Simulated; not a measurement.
# Rb4H3C, PBE: a self-consistent calculation at fixed positions

Program: an electronic-structure code (development build), plane waves with its own PAW datasets. The cell is a crystal's, with a point defect. It was generated, and needn't be a real material.

## Input

Lengths are in Å, energies in eV and positions fractional. Keys for the starting density, mixing and convergence are left out.

```yaml
crystal:
  lattice:
    - [-6.204694, 0.014041, -0.011104]
    - [0.011104, 0.002531, 6.145189]
    - [3.093858, 6.228409, 3.080677]
  atoms:
    - { symbol: Rb, position: [0.006145, 0.007238, 0.018411] }
    - { symbol: Rb, position: [0.513799, 0.510703, 0.006437] }
    - { symbol: Rb, position: [0.730884, 0.775304, 0.505177] }
    - { symbol: Rb, position: [0.228833, 0.261232, 0.467823] }
    - { symbol: H, position: [0.811537, 0.23612, 0.531439] }
    - { symbol: H, position: [0.269693, 0.729421, 0.495923] }
    - { symbol: C, position: [0.99342, 0.50698, 0.011964] }
    - { symbol: H, position: [0.505416, 0.027864, 0.950374] }
kpoints:
  mp_grid: { grid: [3, 3, 3], shift: [0.0, 0.5, 0.5] }
magnetization:
  spin_polarized: false
scf:
  occupations: { method: fermi_dirac }
  lower_state_search: "off"
hamiltonian:
  pseudopotentials: { kind: paw }
  xc: pbe
basis:
  ecutwfc: 420
```

## Result

- Free energy: -13362.7210 eV per cell, -1670.3401 eV per atom (its zero depends on the PAW datasets)
- Energy extrapolated to zero smearing: -13362.5727 eV per cell
- Valence electrons: 43
- k-points at the start of the run: 14
- Spin: not polarised

Electrons near each atom are the smooth valence density's integral over a sphere (radii in Å: Rb 1.40, H 0.66, C 1.06). The spheres may overlap, only waves up to 11 Å⁻¹ are summed, and the values aren't ionic charges.

| Atom | Electrons |
|---|---|
| Rb 1 | 7.46 |
| Rb 2 | 7.46 |
| Rb 3 | 7.45 |
| Rb 4 | 7.47 |
| H 5 | 0.58 |
| H 6 | 0.59 |
| C 7 | 3.14 |
| H 8 | 0.58 |

Long-wave Fourier components of the smooth valence density, as its integral over the cell times exp(-iG·r), in electrons:

| h k l | d, Å | Re | Im |
|---|---|---|---|
| 0 0 1 | 6.234 | 2.60 | -2.03 |
| 1 0 0 | 5.565 | 2.84 | 0.42 |
| 1 0 -1 | 5.545 | 3.92 | 1.73 |
| 0 1 1 | 5.514 | -4.34 | 0.32 |
| 0 1 0 | 5.510 | -1.89 | 0.01 |
| 1 -1 -1 | 4.374 | -1.88 | -1.89 |
| 1 1 0 | 4.358 | -2.18 | -1.63 |
| 1 -1 0 | 3.585 | 14.6 | 2.66 |
| 1 1 1 | 3.578 | 14.4 | -0.48 |
| 1 -1 -2 | 3.576 | 14.3 | 2.36 |
| 1 1 -1 | 3.566 | 14.7 | -0.76 |
| 1 0 1 | 3.460 | 0.14 | -0.59 |
| 1 0 -2 | 3.446 | -0.61 | 2.14 |
| 0 1 2 | 3.444 | 0.33 | 0.48 |

This state isn't known to be the ground state.
